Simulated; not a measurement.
# Bi2Fe2O6, PBE: a self-consistent calculation at fixed positions

Program: an electronic-structure code (development build), plane waves with its own PAW datasets. The cell is a slab in vacuum. It was generated, and needn't be a real material.

## Input

Lengths are in Å, energies in eV and positions fractional. Keys for the starting density, mixing and convergence are left out.

```yaml
crystal:
  lattice:
    - [5.538973, 0.0, 0.0]
    - [0.07149, 7.489429, 0.0]
    - [0.0, 0.0, 14.798274]
  atoms:
    - { symbol: Bi, position: [0.669375, 0.403117, 0.139476] }
    - { symbol: Bi, position: [0.645166, 0.886938, 0.131728] }
    - { symbol: Fe, position: [0.131184, 0.580717, 0.139069] }
    - { symbol: Fe, position: [0.083242, 0.111295, 0.118472] }
    - { symbol: O, position: [0.084436, 0.83357, 0.157937] }
    - { symbol: O, position: [0.847511, 0.035882, 0.02692] }
    - { symbol: O, position: [0.240618, 0.581652, 0.02629] }
    - { symbol: O, position: [0.803434, 0.620482, 0.05602] }
    - { symbol: O, position: [0.081017, 0.314912, 0.10843] }
    - { symbol: O, position: [0.348969, 0.04673, 0.047952] }
kpoints:
  mp_grid: { grid: [3, 3, 1], shift: [0.0, 0.5, 0.0] }
magnetization:
  spin_polarized: false
scf:
  occupations: { method: fermi_dirac }
  lower_state_search: "off"
hamiltonian:
  pseudopotentials: { kind: paw }
  xc: pbe
basis:
  ecutwfc: 420
```

## Result

- Free energy: -37144.8469 eV per cell, -3714.4847 eV per atom (its zero depends on the PAW datasets)
- Energy extrapolated to zero smearing: -37144.6352 eV per cell
- Valence electrons: 98
- k-points at the start of the run: 5
- Spin: not polarised

Electrons near each atom are the smooth valence density's integral over a sphere (radii in Å: Bi 1.40, Fe 1.40, O 0.95). The spheres may overlap, only waves up to 11 Å⁻¹ are summed, and the values aren't ionic charges.

| Atom | Electrons |
|---|---|
| Bi 1 | 12.68 |
| Bi 2 | 12.61 |
| Fe 3 | 16.02 |
| Fe 4 | 17.21 |
| O 5 | 5.51 |
| O 6 | 5.43 |
| O 7 | 5.38 |
| O 8 | 5.45 |
| O 9 | 5.82 |
| O 10 | 5.44 |

Long-wave Fourier components of the smooth valence density, as its integral over the cell times exp(-iG·r), in electrons:

| h k l | d, Å | Re | Im |
|---|---|---|---|
| 0 0 1 | 14.798 | 71.7 | -58.7 |
| 0 1 0 | 7.489 | 0.16 | 2.36 |
| 0 0 2 | 7.399 | 14.2 | -76.8 |
| 0 1 1 | 6.682 | 3.26 | 2.72 |
| 0 1 -1 | 6.682 | -0.02 | -0.98 |
| 1 0 0 | 5.539 | 20.6 | -3.50 |
| 0 1 2 | 5.264 | 4.52 | -0.47 |
| 0 1 -2 | 5.264 | 4.08 | -2.43 |
| 1 0 1 | 5.187 | 13.2 | -16.2 |
| 1 0 -1 | 5.187 | 16.7 | 10.2 |
| 0 0 3 | 4.933 | -31.5 | -49.7 |
| 1 1 0 | 4.474 | -1.53 | -0.09 |
| 1 0 2 | 4.434 | -1.22 | -19.3 |
| 1 0 -2 | 4.434 | 4.97 | 16.6 |

This state isn't known to be the ground state.
